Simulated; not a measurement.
# Pr2Ir4, r2SCAN: a self-consistent calculation at fixed positions

Program: an electronic-structure code (development build), plane waves with its own PAW datasets. The cell is strained, with displaced atoms. It was generated, and needn't be a real material.

## Input

Lengths are in Å, energies in eV and positions fractional. Keys for the starting density, mixing and convergence are left out.

```yaml
crystal:
  lattice:
    - [-0.057693, 3.977356, 3.988418]
    - [3.72728, 0.064269, 3.866456]
    - [3.766262, 3.894376, 0.025287]
  atoms:
    - { symbol: Pr, position: [0.991271, 0.011919, 0.996283] }
    - { symbol: Pr, position: [0.262588, 0.24472, 0.254745] }
    - { symbol: Ir, position: [0.634456, 0.618918, 0.616126] }
    - { symbol: Ir, position: [0.126987, 0.630889, 0.621545] }
    - { symbol: Ir, position: [0.637275, 0.618311, 0.115275] }
    - { symbol: Ir, position: [0.619921, 0.130633, 0.617081] }
kpoints:
  mp_grid: { grid: [4, 4, 4], shift: [0.0, 0.0, 0.5] }
magnetization:
  spin_polarized: false
scf:
  occupations: { method: fermi_dirac }
  lower_state_search: standard
hamiltonian:
  pseudopotentials: { kind: paw }
  xc: r2scan
basis:
  ecutwfc: 500
```

## Result

- Free energy: -61694.6494 eV per cell, -10282.4416 eV per atom (its zero depends on the PAW datasets)
- Energy extrapolated to zero smearing: -61694.3343 eV per cell
- Valence electrons: 94
- k-points at the start of the run: 32
- Spin: not polarised

Electrons near each atom are the smooth valence density's integral over a sphere (radii in Å: Pr 1.40, Ir 1.40). The spheres may overlap, only waves up to 11 Å⁻¹ are summed, and the values aren't ionic charges.

| Atom | Electrons |
|---|---|
| Pr 1 | 10.47 |
| Pr 2 | 10.47 |
| Ir 3 | 16.04 |
| Ir 4 | 16.01 |
| Ir 5 | 16.05 |
| Ir 6 | 16.07 |

Long-wave Fourier components of the smooth valence density, as the integral over the cell of the density times exp(-iG·r), in electrons:

| h k l | d, Å | Re | Im |
|---|---|---|---|
| 1 0 0 | 4.560 | -10.0 | 11.6 |
| 1 1 1 | 4.469 | -9.42 | -10.3 |
| 0 0 1 | 4.435 | -11.0 | 9.73 |
| 0 1 0 | 4.375 | -10.6 | 8.75 |
| 1 1 0 | 3.912 | -0.03 | 0.20 |
| 1 0 1 | 3.902 | 1.07 | 1.48 |
| 0 1 1 | 3.775 | -0.48 | -0.42 |
| 2 1 1 | 2.816 | 9.79 | 0.39 |
| 1 0 -1 | 2.751 | 9.52 | 0.30 |
| 1 -1 0 | 2.719 | 9.16 | -2.69 |
| 0 1 -1 | 2.712 | 9.25 | 0.09 |
| 1 1 2 | 2.707 | 9.25 | -1.18 |
| 1 2 1 | 2.683 | 9.09 | -1.26 |
| 2 1 0 | 2.393 | 16.5 | 13.1 |

This state isn't known to be the ground state. Spin polarisation was switched off, and a magnetic state may lie much lower.
